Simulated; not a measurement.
# Pd2H2, r2SCAN with spin-orbit coupling: a self-consistent calculation at fixed positions

Program: an electronic-structure code (development build), plane waves with its own PAW datasets. The cell is a crystal's, with a point defect. It was generated, and needn't be a real material.

## Input

Lengths are in Å, energies in eV and positions fractional. Keys for the starting density, mixing and convergence are left out.

```yaml
crystal:
  lattice:
    - [-2.002777, 3.997123, 1.995506]
    - [1.999147, -0.001882, 1.995641]
    - [1.995732, 1.994272, 0.001533]
  atoms:
    - { symbol: Pd, position: [0.005571, 0.973114, 0.011641] }
    - { symbol: H, position: [0.510686, 0.496287, 0.017244] }
    - { symbol: H, position: [0.249011, 0.747351, 0.483838] }
    - { symbol: Pd, position: [0.754736, 0.263127, 0.501434] }
kpoints:
  mp_grid: { grid: [4, 7, 8], shift: [0.5, 0.5, 0.5] }
magnetization:
  noncollinear: true
  spin_orbit: true
scf:
  occupations: { method: methfessel_paxton, width: 0.0234 }
hamiltonian:
  pseudopotentials: { kind: paw_fr }
  xc: r2scan
basis:
  ecutwfc: 500
```

## Result

- Free energy: -13977.8520 eV per cell, -3494.4630 eV per atom (its zero depends on the PAW datasets)
- Energy extrapolated to zero smearing: -13977.8520 eV per cell
- Valence electrons: 38
- k-points at the start of the run: 112
- Spin: spinor wavefunctions, with every site's spin moment under 0.01 μB

Electrons near each atom are the smooth valence density's integral over a sphere (radii in Å: Pd 1.40, H 0.66). The spheres may overlap, only waves up to 11 Å⁻¹ are summed, and the values aren't ionic charges.

| Atom | Electrons |
|---|---|
| Pd 1 | 19.72 |
| H 2 | 0.63 |
| H 3 | 0.64 |
| Pd 4 | 19.72 |

Long-wave Fourier components of the smooth valence density, as the integral over the cell of the density times exp(-iG·r), in electrons:

| h k l | d, Å | Re | Im |
|---|---|---|---|
| 1 0 0 | 4.615 | 14.4 | 13.5 |
| 0 1 1 | 2.409 | 9.81 | 9.84 |
| 0 1 0 | 2.407 | 8.02 | -7.32 |
| 1 0 1 | 2.406 | 8.44 | -9.84 |
| 1 -1 0 | 2.308 | -0.17 | -2.31 |
| 2 0 0 | 2.308 | 0.00 | -0.07 |
| 1 1 1 | 2.305 | 0.05 | 1.53 |
| 0 0 1 | 2.302 | -0.03 | -0.73 |
| 1 -1 -1 | 1.998 | 15.7 | -0.55 |
| 2 0 1 | 1.997 | 15.6 | -1.62 |
| 1 1 0 | 1.995 | 15.6 | 0.15 |
| 2 -1 0 | 1.835 | 6.03 | -7.52 |
| 2 1 1 | 1.832 | 5.01 | -5.70 |
| 1 0 -1 | 1.831 | 5.91 | -5.78 |

This state isn't known to be the ground state.
